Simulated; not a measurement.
# Hg4Se4Cu4Li4, a composed functional: a self-consistent calculation at fixed positions

Program: an electronic-structure code (development build), plane waves with its own PAW datasets. The cell is a known structure type with other elements put in, at an estimated volume. It was generated, and needn't be a real material.

## Input

Lengths are in Å, energies in eV and positions fractional. Keys for the starting density, mixing and convergence are left out.

```yaml
crystal:
  lattice:
    - [6.616596, 0.0, 0.0]
    - [0.0, 12.153959, 0.0]
    - [0.0, 0.0, 4.05186]
  atoms:
    - { symbol: Hg, position: [0.10824, 0.2606, 0.0] }
    - { symbol: Hg, position: [0.89176, 0.7394, 0.0] }
    - { symbol: Hg, position: [0.60824, 0.2394, 0.0] }
    - { symbol: Hg, position: [0.39176, 0.7606, 0.0] }
    - { symbol: Se, position: [0.3394, 0.1118, 0.0] }
    - { symbol: Se, position: [0.6606, 0.8882, 0.0] }
    - { symbol: Se, position: [0.8394, 0.3882, 0.0] }
    - { symbol: Se, position: [0.1606, 0.6118, 0.0] }
    - { symbol: Cu, position: [0.2445, 0.0461, 0.5] }
    - { symbol: Cu, position: [0.7555, 0.9539, 0.5] }
    - { symbol: Cu, position: [0.7445, 0.4539, 0.5] }
    - { symbol: Cu, position: [0.2555, 0.5461, 0.5] }
    - { symbol: Li, position: [0.3545, 0.3767, 0.5] }
    - { symbol: Li, position: [0.6455, 0.6233, 0.5] }
    - { symbol: Li, position: [0.8545, 0.1233, 0.5] }
    - { symbol: Li, position: [0.1455, 0.8767, 0.5] }
kpoints:
  mp_grid: { grid: [3, 2, 5], shift: [0.5, 0.0, 0.5] }
magnetization:
  spin_polarized: false
scf:
  occupations: { method: fermi_dirac, width: 0.1133 }
  lower_state_search: "off"
hamiltonian:
  pseudopotentials: { kind: paw }
  xc: { exchange: r2scan, correlation: pbesol }
basis:
  ecutwfc: 500
```

## Result

- Free energy: -104662.7926 eV per cell, -6541.4245 eV per atom (its zero depends on the PAW datasets)
- Energy extrapolated to zero smearing: -104662.6410 eV per cell
- Valence electrons: 232
- k-points at the start of the run: 12
- Spin: not polarised

Electrons near each atom are the smooth valence density's integral over a sphere (radii in Å: Hg 1.40, Se 1.40, Cu 1.40, Li 1.40). The spheres may overlap, only waves up to 11 Å⁻¹ are summed, and the values aren't ionic charges.

| Atom | Electrons |
|---|---|
| Hg 1 | 18.83 |
| Hg 2 | 18.83 |
| Hg 3 | 18.83 |
| Hg 4 | 18.83 |
| Se 5 | 15.47 |
| Se 6 | 15.47 |
| Se 7 | 15.47 |
| Se 8 | 15.47 |
| Cu 9 | 18.66 |
| Cu 10 | 18.66 |
| Cu 11 | 18.66 |
| Cu 12 | 18.66 |
| Li 13 | 2.71 |
| Li 14 | 2.71 |
| Li 15 | 2.71 |
| Li 16 | 2.71 |

Long-wave Fourier components of the smooth valence density, as its integral over the cell times exp(-iG·r), in electrons:

| h k l | d, Å | Re | Im |
|---|---|---|---|
| 0 2 0 | 6.077 | -0.53 | 0.00 |
| 1 1 0 | 5.811 | -19.9 | 0.00 |
| 1 -1 0 | 5.811 | -19.9 | 0.00 |
| 1 2 0 | 4.476 | -68.1 | 0.00 |
| 1 -2 0 | 4.476 | 68.1 | 0.00 |
| 0 0 1 | 4.052 | 38.0 | 0.00 |
| 1 3 0 | 3.455 | 19.9 | 0.00 |
| 1 -3 0 | 3.455 | 19.9 | 0.00 |
| 0 2 1 | 3.371 | -97.9 | 0.00 |
| 0 2 -1 | 3.371 | -97.9 | 0.00 |
| 1 1 1 | 3.324 | -27.0 | 0.00 |
| 1 1 -1 | 3.324 | -27.0 | 0.00 |
| 1 -1 1 | 3.324 | -27.0 | 0.00 |
| 1 -1 -1 | 3.324 | -27.0 | 0.00 |

This state isn't known to be the ground state.
